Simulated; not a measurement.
# C2Cl6F6Si2, r2SCAN: a self-consistent calculation at fixed positions

Program: an electronic-structure code (development build), plane waves with its own PAW datasets. The cell is strained, with displaced atoms. It was generated, and needn't be a real material.

## Input

Lengths are in Å, energies in eV and positions fractional. Keys for the starting density, mixing and convergence are left out.

```yaml
crystal:
  lattice:
    - [5.747046, 4.596793, 0.005136]
    - [5.724229, -4.568477, -0.047488]
    - [0.31374, -0.034165, -6.075626]
  atoms:
    - { symbol: C, position: [0.353336, 0.358364, 0.237174] }
    - { symbol: C, position: [0.646624, 0.642287, 0.757026] }
    - { symbol: Cl, position: [0.302562, 0.947206, 0.196028] }
    - { symbol: Cl, position: [0.052974, 0.694862, 0.811136] }
    - { symbol: Cl, position: [0.697519, 0.054369, 0.801801] }
    - { symbol: Cl, position: [0.95402, 0.300638, 0.194415] }
    - { symbol: F, position: [0.363752, 0.373072, 0.025357] }
    - { symbol: F, position: [0.633823, 0.630688, 0.979223] }
    - { symbol: Cl, position: [0.172061, 0.177038, 0.643406] }
    - { symbol: Cl, position: [0.821975, 0.829799, 0.360776] }
    - { symbol: Si, position: [0.189124, 0.192171, 0.324824] }
    - { symbol: Si, position: [0.812628, 0.808791, 0.677763] }
    - { symbol: F, position: [0.514872, 0.29018, 0.314792] }
    - { symbol: F, position: [0.708816, 0.482796, 0.684551] }
    - { symbol: F, position: [0.481916, 0.700976, 0.691321] }
    - { symbol: F, position: [0.285744, 0.528229, 0.320916] }
kpoints:
  mp_grid: { grid: [3, 3, 3], shift: [0.5, 0.0, 0.0] }
magnetization:
  spin_polarized: false
scf:
  occupations: { method: fermi_dirac }
  lower_state_search: "off"
hamiltonian:
  pseudopotentials: { kind: paw }
  xc: r2scan
basis:
  ecutwfc: 500
```

## Result

- Free energy: -13147.5872 eV per cell, -821.7242 eV per atom (its zero depends on the PAW datasets)
- Energy extrapolated to zero smearing: -13147.5872 eV per cell
- Valence electrons: 100
- k-points at the start of the run: 14
- Spin: not polarised

Electrons near each atom are the smooth valence density's integral over a sphere (radii in Å: C 1.06, Cl 1.28, F 0.96, Si 1.40). The spheres may overlap, only waves up to 11 Å⁻¹ are summed, and the values aren't ionic charges.

| Atom | Electrons |
|---|---|
| C 1 | 6.09 |
| C 2 | 6.35 |
| Cl 3 | 6.34 |
| Cl 4 | 6.36 |
| Cl 5 | 6.35 |
| Cl 6 | 6.40 |
| F 7 | 6.95 |
| F 8 | 6.89 |
| Cl 9 | 6.38 |
| Cl 10 | 6.39 |
| Si 11 | 4.97 |
| Si 12 | 4.89 |
| F 13 | 6.96 |
| F 14 | 7.00 |
| F 15 | 6.99 |
| F 16 | 6.88 |

Long-wave Fourier components of the smooth valence density, as its integral over the cell times exp(-iG·r), in electrons:

| h k l | d, Å | Re | Im |
|---|---|---|---|
| 1 0 0 | 7.175 | -13.9 | -0.44 |
| 0 1 0 | 7.137 | -15.0 | 0.26 |
| 0 0 1 | 6.074 | 1.09 | 0.05 |
| 1 1 0 | 5.727 | -3.71 | 0.14 |
| 0 1 1 | 4.728 | -22.0 | -0.26 |
| 1 0 1 | 4.696 | -22.5 | -0.30 |
| 1 -1 0 | 4.582 | 23.6 | 0.92 |
| 1 0 -1 | 4.579 | 14.9 | -0.03 |
| 0 1 -1 | 4.529 | 13.6 | 0.77 |
| 1 1 1 | 4.287 | 13.3 | -0.03 |
| 1 1 -1 | 4.056 | -13.5 | -0.71 |
| 1 -1 -1 | 3.679 | -0.10 | -0.56 |
| 1 -1 1 | 3.638 | 0.53 | 0.33 |
| 2 0 0 | 3.588 | -8.77 | -0.65 |

This state isn't known to be the ground state.
